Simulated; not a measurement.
# Al4Tb2Ge2Ni, a composed functional: a self-consistent calculation at fixed positions

Program: an electronic-structure code (development build), plane waves with its own PAW datasets. The cell matches entry 1532277 of the Crystallography Open Database, at 0.972 times its volume per atom.

## Input

Lengths are in Å, energies in eV and positions fractional. Keys for the starting density, mixing and convergence are left out.

```yaml
crystal:
  lattice:
    - [-2.04766991, 2.04766991, 9.58001075]
    - [2.04766991, -2.04766991, 9.58001075]
    - [2.04766991, 2.04766991, -9.58001075]
  atoms:
    - { symbol: Al, position: [0.0672, 0.5672, 0.5] }
    - { symbol: Al, position: [0.5672, 0.0672, 0.5] }
    - { symbol: Al, position: [0.9328, 0.4328, 0.5] }
    - { symbol: Al, position: [0.4328, 0.9328, 0.5] }
    - { symbol: Tb, position: [0.1864, 0.1864, 0.0] }
    - { symbol: Tb, position: [0.8136, 0.8136, 0.0] }
    - { symbol: Ge, position: [0.3383, 0.3383, 0.0] }
    - { symbol: Ge, position: [0.6617, 0.6617, 0.0] }
    - { symbol: Ni, position: [0.0, 0.0, 0.0] }
kpoints:
  mp_grid: { grid: [5, 5, 6], shift: [0.0, 0.0, 0.0] }
magnetization:
  spin_polarized: false
scf:
  occupations: { method: cold, width: 0.0113 }
  lower_state_search: "off"
hamiltonian:
  pseudopotentials: { kind: paw }
  xc: { exchange: { b88: 0.62, slater: 0.38 }, correlation: pbesol }
basis:
  ecutwfc: 420
```

## Result

- Free energy: -36175.9789 eV per cell, -4019.5532 eV per atom (its zero depends on the PAW datasets)
- Energy extrapolated to zero smearing: -36175.9786 eV per cell
- Valence electrons: 96
- k-points at the start of the run: 48
- Spin: not polarised

Electrons near each atom are the smooth valence density's integral over a sphere (radii in Å: Al 1.40, Tb 1.40, Ge 1.40, Ni 1.38). The spheres may overlap, only waves up to 11 Å⁻¹ are summed, and the values aren't ionic charges.

| Atom | Electrons |
|---|---|
| Al 1 | 2.29 |
| Al 2 | 2.29 |
| Al 3 | 2.29 |
| Al 4 | 2.29 |
| Tb 5 | 17.00 |
| Tb 6 | 17.00 |
| Ge 7 | 13.15 |
| Ge 8 | 13.15 |
| Ni 9 | 18.25 |

Long-wave Fourier components of the smooth valence density, as its integral over the cell times exp(-iG·r), in electrons:

| h k l | d, Å | Re | Im |
|---|---|---|---|
| 1 1 -1 | 9.580 | -12.6 | 0.00 |
| 2 2 -2 | 4.790 | 0.09 | 0.00 |
| 1 0 -1 | 4.005 | 14.5 | 0.00 |
| 0 1 0 | 4.005 | 14.5 | 0.00 |
| 0 1 -1 | 4.005 | 14.5 | 0.00 |
| 1 0 0 | 4.005 | 14.5 | 0.00 |
| 2 1 -2 | 3.447 | 11.5 | 0.00 |
| 1 2 -2 | 3.447 | 11.5 | 0.00 |
| 1 2 -1 | 3.447 | 11.5 | 0.00 |
| 2 1 -1 | 3.447 | 11.5 | 0.00 |
| 3 3 -3 | 3.193 | 49.9 | 0.00 |
| 1 -1 0 | 2.896 | 53.2 | 0.00 |
| 0 0 1 | 2.896 | 53.2 | 0.00 |
| 3 2 -3 | 2.798 | 26.4 | 0.00 |

This state isn't known to be the ground state.
